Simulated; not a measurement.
# Mg3Au3Gd3, PBE: a self-consistent calculation at fixed positions

Program: an electronic-structure code (development build), plane waves with its own PAW datasets. The cell is disordered. It was generated, and needn't be a real material.

## Input

Lengths are in Å, energies in eV and positions fractional. Keys for the starting density, mixing and convergence are left out.

```yaml
crystal:
  lattice:
    - [5.748553, 0.070276, 0.255304]
    - [0.486113, 5.707953, -1.309892]
    - [0.639532, 0.429047, 6.822355]
  atoms:
    - { symbol: Mg, position: [0.349885, 0.755477, 0.606916] }
    - { symbol: Mg, position: [0.656764, 0.664, 0.861825] }
    - { symbol: Mg, position: [0.19372, 0.219114, 0.361087] }
    - { symbol: Au, position: [0.536339, 0.399985, 0.141983] }
    - { symbol: Au, position: [0.860281, 0.033661, 0.018958] }
    - { symbol: Au, position: [0.531972, 0.857557, 0.249643] }
    - { symbol: Gd, position: [0.134909, 0.373287, 0.815198] }
    - { symbol: Gd, position: [0.689409, 0.204962, 0.566874] }
    - { symbol: Gd, position: [0.040479, 0.70242, 0.277038] }
kpoints:
  mp_grid: { grid: [3, 3, 3], shift: [0.0, 0.5, 0.5] }
magnetization:
  spin_polarized: false
scf:
  occupations: { method: fermi_dirac }
  lower_state_search: "off"
hamiltonian:
  pseudopotentials: { kind: paw }
  xc: pbe
basis:
  ecutwfc: 420
```

## Result

- Free energy: -73196.4814 eV per cell, -8132.9424 eV per atom (its zero depends on the PAW datasets)
- Energy extrapolated to zero smearing: -73195.1592 eV per cell
- Valence electrons: 141
- k-points at the start of the run: 14
- Spin: not polarised

Electrons near each atom are the smooth valence density's integral over a sphere (radii in Å: Mg 1.40, Au 1.40, Gd 1.40). The spheres may overlap, only waves up to 11 Å⁻¹ are summed, and the values aren't ionic charges.

| Atom | Electrons |
|---|---|
| Mg 1 | 8.96 |
| Mg 2 | 9.10 |
| Mg 3 | 9.09 |
| Au 4 | 17.89 |
| Au 5 | 17.88 |
| Au 6 | 18.02 |
| Gd 7 | 15.89 |
| Gd 8 | 15.86 |
| Gd 9 | 15.88 |

Long-wave Fourier components of the smooth valence density, as its integral over the cell times exp(-iG·r), in electrons:

| h k l | d, Å | Re | Im |
|---|---|---|---|
| 0 0 1 | 6.705 | 9.92 | -21.5 |
| 0 1 0 | 5.773 | -0.23 | -3.45 |
| 1 0 0 | 5.666 | -9.73 | 10.5 |
| 0 1 -1 | 4.788 | -19.1 | 10.0 |
| 1 0 1 | 4.697 | 6.29 | 23.5 |
| 1 1 0 | 4.282 | 6.56 | 11.1 |
| 0 1 1 | 4.053 | 10.4 | -8.39 |
| 1 0 -1 | 4.034 | 4.36 | 3.90 |
| 1 -1 0 | 3.842 | 0.29 | 20.9 |
| 1 -1 1 | 3.693 | 12.2 | 6.07 |
| 1 1 -1 | 3.622 | -7.60 | 5.74 |
| 1 1 1 | 3.595 | 12.2 | 3.88 |
| 0 0 2 | 3.352 | -14.8 | -4.50 |
| 0 1 -2 | 3.135 | 22.1 | -15.6 |

This state isn't known to be the ground state.
